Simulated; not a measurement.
# S8Mo2Co2, a composed functional: a self-consistent calculation at fixed positions

Program: an electronic-structure code (development build), plane waves with its own PAW datasets. The cell is a known structure type with other elements put in, then strained and with its atoms displaced. It was generated, and needn't be a real material.

## Input

Lengths are in Å, energies in eV and positions fractional. Keys for the starting density, mixing and convergence are left out.

```yaml
crystal:
  lattice:
    - [5.685617, 0.018428, 0.106691]
    - [0.022443, 7.002885, -0.025623]
    - [0.113127, -0.022308, 6.085068]
  atoms:
    - { symbol: S, position: [0.248693, 0.361989, 0.384096] }
    - { symbol: S, position: [0.740064, 0.398691, 0.112705] }
    - { symbol: S, position: [0.760429, 0.605326, 0.584069] }
    - { symbol: S, position: [0.221032, 0.625978, 0.891383] }
    - { symbol: Mo, position: [0.021342, 0.18047, 0.253972] }
    - { symbol: Mo, position: [0.976418, 0.822044, 0.745017] }
    - { symbol: S, position: [0.248783, 0.106847, 0.941442] }
    - { symbol: S, position: [0.772099, 0.101607, 0.550038] }
    - { symbol: S, position: [0.796069, 0.910893, 0.072022] }
    - { symbol: S, position: [0.21556, 0.898275, 0.449156] }
    - { symbol: Co, position: [0.483452, 0.675635, 0.244407] }
    - { symbol: Co, position: [0.491405, 0.343763, 0.747513] }
kpoints:
  mp_grid: { grid: [3, 3, 3], shift: [0.0, 0.0, 0.0] }
magnetization:
  spin_polarized: false
scf:
  occupations: { method: tetrahedron }
  lower_state_search: "off"
hamiltonian:
  pseudopotentials: { kind: paw }
  xc: { exchange: r2scan, correlation: pbe }
total_charge: -1
basis:
  ecutwfc: 500
```

## Result

- Free energy: -27435.6983 eV per cell, -2286.3082 eV per atom (its zero depends on the PAW datasets)
- Valence electrons: 111
- k-points at the start of the run: 14
- Spin: not polarised

Electrons near each atom are the smooth valence density's integral over a sphere (radii in Å: S 1.32, Mo 1.40, Co 1.39). The spheres may overlap, only waves up to 11 Å⁻¹ are summed, and the values aren't ionic charges.

| Atom | Electrons |
|---|---|
| S 1 | 5.70 |
| S 2 | 5.31 |
| S 3 | 5.42 |
| S 4 | 5.45 |
| Mo 5 | 13.17 |
| Mo 6 | 13.04 |
| S 7 | 5.40 |
| S 8 | 5.44 |
| S 9 | 5.45 |
| S 10 | 5.48 |
| Co 11 | 16.08 |
| Co 12 | 16.12 |

Long-wave Fourier components of the smooth valence density, as its integral over the cell times exp(-iG·r), in electrons:

| h k l | d, Å | Re | Im |
|---|---|---|---|
| 0 1 0 | 7.003 | -3.84 | 0.24 |
| 0 0 1 | 6.082 | -1.02 | -1.28 |
| 1 0 0 | 5.683 | -3.81 | -2.27 |
| 0 1 -1 | 4.609 | -3.40 | 2.02 |
| 0 1 1 | 4.575 | 2.39 | -0.60 |
| 1 1 0 | 4.427 | 22.7 | 0.96 |
| 1 -1 0 | 4.398 | 26.8 | -0.38 |
| 1 0 1 | 4.232 | -3.47 | -0.84 |
| 1 0 -1 | 4.077 | 1.45 | -0.90 |
| 1 -1 1 | 3.622 | 38.1 | 2.12 |
| 1 1 1 | 3.621 | -40.4 | 0.02 |
| 1 1 -1 | 3.538 | 39.1 | 0.77 |
| 1 -1 -1 | 3.508 | -37.9 | -1.45 |
| 0 2 0 | 3.501 | -19.1 | 1.40 |

This state isn't known to be the ground state.
